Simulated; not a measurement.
# Pb3Pt9Pr2Al2Ge2, r2SCAN +U: a self-consistent calculation at fixed positions

Program: an electronic-structure code (development build), plane waves with its own PAW datasets. The cell is a stack of two films. It was generated, and needn't be a real material.

## Input

Lengths are in Å, energies in eV and positions fractional. Keys for the starting density, mixing and convergence are left out.

```yaml
crystal:
  lattice:
    - [4.246084, 0.029874, 0.025757]
    - [0.029874, 4.197687, 0.097621]
    - [0.121751, 0.46145, 19.4189]
  atoms:
    - { symbol: Pb, position: [0.928878, 0.271027, 0.045653] }
    - { symbol: Pb, position: [0.969471, 0.331516, 0.249134] }
    - { symbol: Pb, position: [0.9219, 0.301516, 0.436317] }
    - { symbol: Pt, position: [0.903524, 0.815974, 0.148291] }
    - { symbol: Pt, position: [0.944619, 0.777925, 0.343252] }
    - { symbol: Pt, position: [0.933396, 0.832768, 0.545565] }
    - { symbol: Pt, position: [0.400172, 0.334072, 0.150821] }
    - { symbol: Pt, position: [0.444089, 0.277887, 0.341274] }
    - { symbol: Pt, position: [0.467476, 0.338955, 0.53325] }
    - { symbol: Pt, position: [0.425913, 0.797315, 0.052307] }
    - { symbol: Pt, position: [0.413788, 0.820718, 0.243827] }
    - { symbol: Pt, position: [0.41867, 0.847372, 0.434736] }
    - { symbol: Pr, position: [0.838545, 0.219101, 0.699504], spin: 2.0 }
    - { symbol: Pr, position: [0.833393, 0.728903, 0.895774], spin: -2.0 }
    - { symbol: Al, position: [0.385648, 0.742762, 0.633822] }
    - { symbol: Al, position: [0.356866, 0.220436, 0.836133] }
    - { symbol: Ge, position: [0.314762, 0.702188, 0.770393] }
    - { symbol: Ge, position: [0.329288, 0.178197, 0.957599] }
kpoints:
  mp_grid: { grid: [4, 4, 1], shift: [0.0, 0.5, 0.5] }
magnetization:
  spin_polarized: true
scf:
  occupations: { method: fermi_dirac, width: 0.0339 }
hamiltonian:
  pseudopotentials: { kind: paw }
  xc: r2scan
  hubbard:
    projectors: all-electron-ortho-atomic
    sites: [{ species: Pr, l: f, u_eff: 5.64 }]
basis:
  ecutwfc: 500
```

## Result

- Free energy: -172180.3289 eV per cell, -9565.5738 eV per atom (its zero depends on the PAW datasets)
- Energy extrapolated to zero smearing: -172180.3179 eV per cell
- Valence electrons: 264
- k-points at the start of the run: 8
- Spin: collinear

Electrons near each atom are the smooth valence density's integral over a sphere (radii in Å: Pb 1.40, Pt 1.40, Pr 1.40, Al 1.40, Ge 1.40). The spheres may overlap, only waves up to 11 Å⁻¹ are summed, and the values aren't ionic charges. The spin moments are the program's own, from other spheres that don't overlap.

| Atom | Electrons | Spin moment, μB |
|---|---|---|
| Pb 1 | 12.23 | 0.00 |
| Pb 2 | 12.28 | 0.00 |
| Pb 3 | 12.24 | 0.00 |
| Pt 4 | 17.06 | 0.00 |
| Pt 5 | 17.15 | 0.01 |
| Pt 6 | 16.86 | 0.01 |
| Pt 7 | 17.08 | 0.00 |
| Pt 8 | 17.18 | 0.00 |
| Pt 9 | 16.92 | 0.01 |
| Pt 10 | 17.09 | 0.00 |
| Pt 11 | 17.08 | -0.01 |
| Pt 12 | 17.10 | 0.00 |
| Pr 13 | 10.31 | 2.07 |
| Pr 14 | 10.40 | -2.03 |
| Al 15 | 2.06 | 0.01 |
| Al 16 | 2.35 | 0.00 |
| Ge 17 | 13.18 | -0.01 |
| Ge 18 | 13.40 | 0.01 |

Long-wave Fourier components of the smooth valence density, as its integral over the cell times exp(-iG·r), in electrons:

| h k l | d, Å | Re | Im |
|---|---|---|---|
| 0 0 1 | 19.402 | -10.3 | -61.5 |
| 0 0 2 | 9.701 | 11.7 | -0.27 |
| 0 0 3 | 6.467 | -9.25 | -12.5 |
| 0 0 4 | 4.851 | 12.4 | -8.47 |
| 1 0 0 | 4.245 | -13.2 | -15.2 |
| 0 1 0 | 4.194 | 9.05 | 11.1 |
| 1 0 1 | 4.158 | -7.55 | -5.28 |
| 0 1 1 | 4.139 | 1.75 | -2.43 |
| 1 0 -1 | 4.137 | 1.43 | -15.3 |
| 0 1 -1 | 4.060 | 1.07 | 4.29 |
| 0 1 2 | 3.917 | 6.76 | -9.10 |
| 1 0 2 | 3.906 | 0.79 | 0.46 |
| 0 0 5 | 3.880 | -6.68 | 28.1 |
| 1 0 -2 | 3.873 | -11.9 | 6.16 |

This state isn't known to be the ground state. An open f shell has many self-consistent states, and a run often ends in a higher one.
